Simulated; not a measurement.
# K2NaF6Mo, r2SCAN: a self-consistent calculation at fixed positions

Program: an electronic-structure code (development build), plane waves with its own PAW datasets. The cell is a slab in vacuum. It was generated, and needn't be a real material.

## Input

Lengths are in Å, energies in eV and positions fractional. Keys for the starting density, mixing and convergence are left out.

```yaml
crystal:
  lattice:
    - [6.092562, 0.0, 0.0]
    - [-2.950927, 5.281557, 0.0]
    - [0.0, 0.0, 20.96405838]
  atoms:
    - { symbol: K, position: [0.411867, 0.511871, 0.59454416] }
    - { symbol: K, position: [0.087184, 0.873104, 0.46660939] }
    - { symbol: Na, position: [0.50656, 0.563603, 0.40545585] }
    - { symbol: F, position: [0.123534, 0.364855, 0.46262621] }
    - { symbol: F, position: [0.963514, 0.507058, 0.58375111] }
    - { symbol: F, position: [0.418146, 0.957753, 0.57893548] }
    - { symbol: F, position: [0.641262, 0.931853, 0.47005851] }
    - { symbol: F, position: [0.939409, 0.041401, 0.59147424] }
    - { symbol: F, position: [0.688541, 0.408493, 0.47172113] }
    - { symbol: Mo, position: [0.747665, 0.219365, 0.51647435] }
kpoints:
  mp_grid: { grid: [4, 4, 1], shift: [0.0, 0.0, 0.0] }
magnetization:
  spin_polarized: false
scf:
  occupations: { method: fermi_dirac }
  lower_state_search: "off"
hamiltonian:
  pseudopotentials: { kind: paw }
  xc: r2scan
efield:
  axis: 3
  dipole_correction: true
basis:
  ecutwfc: 500
```

## Result

- Free energy: -14402.8350 eV per cell, -1440.2835 eV per atom (its zero depends on the PAW datasets)
- Energy extrapolated to zero smearing: -14402.6945 eV per cell
- Valence electrons: 83
- k-points at the start of the run: 10
- Spin: not polarised

Electrons near each atom are the smooth valence density's integral over a sphere (radii in Å: K 1.40, Na 1.40, F 0.96, Mo 1.40). The spheres may overlap, only waves up to 11 Å⁻¹ are summed, and the values aren't ionic charges.

| Atom | Electrons |
|---|---|
| K 1 | 7.79 |
| K 2 | 7.80 |
| Na 3 | 8.21 |
| F 4 | 6.69 |
| F 5 | 6.67 |
| F 6 | 6.64 |
| F 7 | 6.82 |
| F 8 | 6.64 |
| F 9 | 6.97 |
| Mo 10 | 13.59 |

Long-wave Fourier components of the smooth valence density, as the integral over the cell of the density times exp(-iG·r), in electrons:

| h k l | d, Å | Re | Im |
|---|---|---|---|
| 0 0 1 | 20.964 | -75.5 | 6.16 |
| 0 0 2 | 10.482 | 55.8 | -9.45 |
| 0 0 3 | 6.988 | -30.5 | 7.90 |
| 1 0 0 | 5.319 | -2.67 | 11.0 |
| 0 1 0 | 5.282 | -4.66 | -7.66 |
| 0 0 4 | 5.241 | 7.10 | -1.43 |
| 1 -1 0 | 5.236 | -6.24 | 9.15 |
| 1 0 1 | 5.155 | 2.42 | -7.48 |
| 1 0 -1 | 5.155 | 0.98 | -14.9 |
| 0 1 1 | 5.122 | 5.39 | 11.5 |
| 0 1 -1 | 5.122 | 1.04 | 4.58 |
| 1 -1 1 | 5.080 | 6.29 | -12.9 |
| 1 -1 -1 | 5.080 | 8.71 | -2.49 |
| 1 0 2 | 4.743 | -0.25 | 5.84 |

This state isn't known to be the ground state.
